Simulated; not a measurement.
# Ag2Se4Br2, PBE: a self-consistent calculation at fixed positions

Program: an electronic-structure code (development build), plane waves with its own PAW datasets. The cell is a known structure type with other elements put in, at an estimated volume. It was generated, and needn't be a real material.

## Input

Lengths are in Å, energies in eV and positions fractional. Keys for the starting density, mixing and convergence are left out.

```yaml
crystal:
  lattice:
    - [0.0, 0.0, 6.482164]
    - [4.16652, -4.16652, 3.241082]
    - [4.16652, 4.16652, -3.241082]
  atoms:
    - { symbol: Ag, position: [0.25, 0.0, 0.0] }
    - { symbol: Ag, position: [0.75, 0.0, 0.0] }
    - { symbol: Se, position: [0.6667, 0.5, 0.8334] }
    - { symbol: Se, position: [0.1667, 0.1666, 0.5] }
    - { symbol: Se, position: [0.3333, 0.5, 0.1666] }
    - { symbol: Se, position: [0.8333, 0.8334, 0.5] }
    - { symbol: Br, position: [0.75, 0.5, 0.5] }
    - { symbol: Br, position: [0.25, 0.5, 0.5] }
kpoints:
  mp_grid: { grid: [4, 3, 3], shift: [0.5, 0.5, 0.5] }
magnetization:
  spin_polarized: false
scf:
  occupations: { method: fermi_dirac }
  lower_state_search: "off"
hamiltonian:
  pseudopotentials: { kind: paw }
  xc: pbe
basis:
  ecutwfc: 420
```

## Result

- Free energy: -42616.5501 eV per cell, -5327.0688 eV per atom (its zero depends on the PAW datasets)
- Energy extrapolated to zero smearing: -42616.4579 eV per cell
- Valence electrons: 116
- k-points at the start of the run: 12
- Spin: not polarised

Electrons near each atom are the smooth valence density's integral over a sphere (radii in Å: Ag 1.40, Se 1.40, Br 1.40). The spheres may overlap, only waves up to 11 Å⁻¹ are summed, and the values aren't ionic charges.

| Atom | Electrons |
|---|---|
| Ag 1 | 17.71 |
| Ag 2 | 17.71 |
| Se 3 | 14.78 |
| Se 4 | 14.78 |
| Se 5 | 14.78 |
| Se 6 | 14.78 |
| Br 7 | 6.13 |
| Br 8 | 6.13 |

Long-wave Fourier components of the smooth valence density, as its integral over the cell times exp(-iG·r), in electrons:

| h k l | d, Å | Re | Im |
|---|---|---|---|
| 0 0 1 | 5.892 | 8.71 | 0.00 |
| 0 1 0 | 5.892 | 8.71 | 0.00 |
| 0 1 1 | 4.167 | 13.1 | 0.00 |
| 0 1 -1 | 4.167 | 13.1 | 0.00 |
| 2 1 -1 | 3.241 | 12.5 | 0.00 |
| 1 0 1 | 3.231 | -34.0 | 0.00 |
| 1 0 -2 | 3.231 | 34.0 | 0.00 |
| 1 1 1 | 3.231 | 34.0 | 0.00 |
| 1 1 -2 | 3.231 | -34.0 | 0.00 |
| 1 2 0 | 3.231 | -34.0 | 0.00 |
| 1 2 -1 | 3.231 | 34.0 | 0.00 |
| 1 -1 0 | 3.231 | 34.0 | 0.00 |
| 1 -1 -1 | 3.231 | -34.0 | 0.00 |
| 0 0 2 | 2.946 | 40.7 | 0.00 |

This state isn't known to be the ground state.
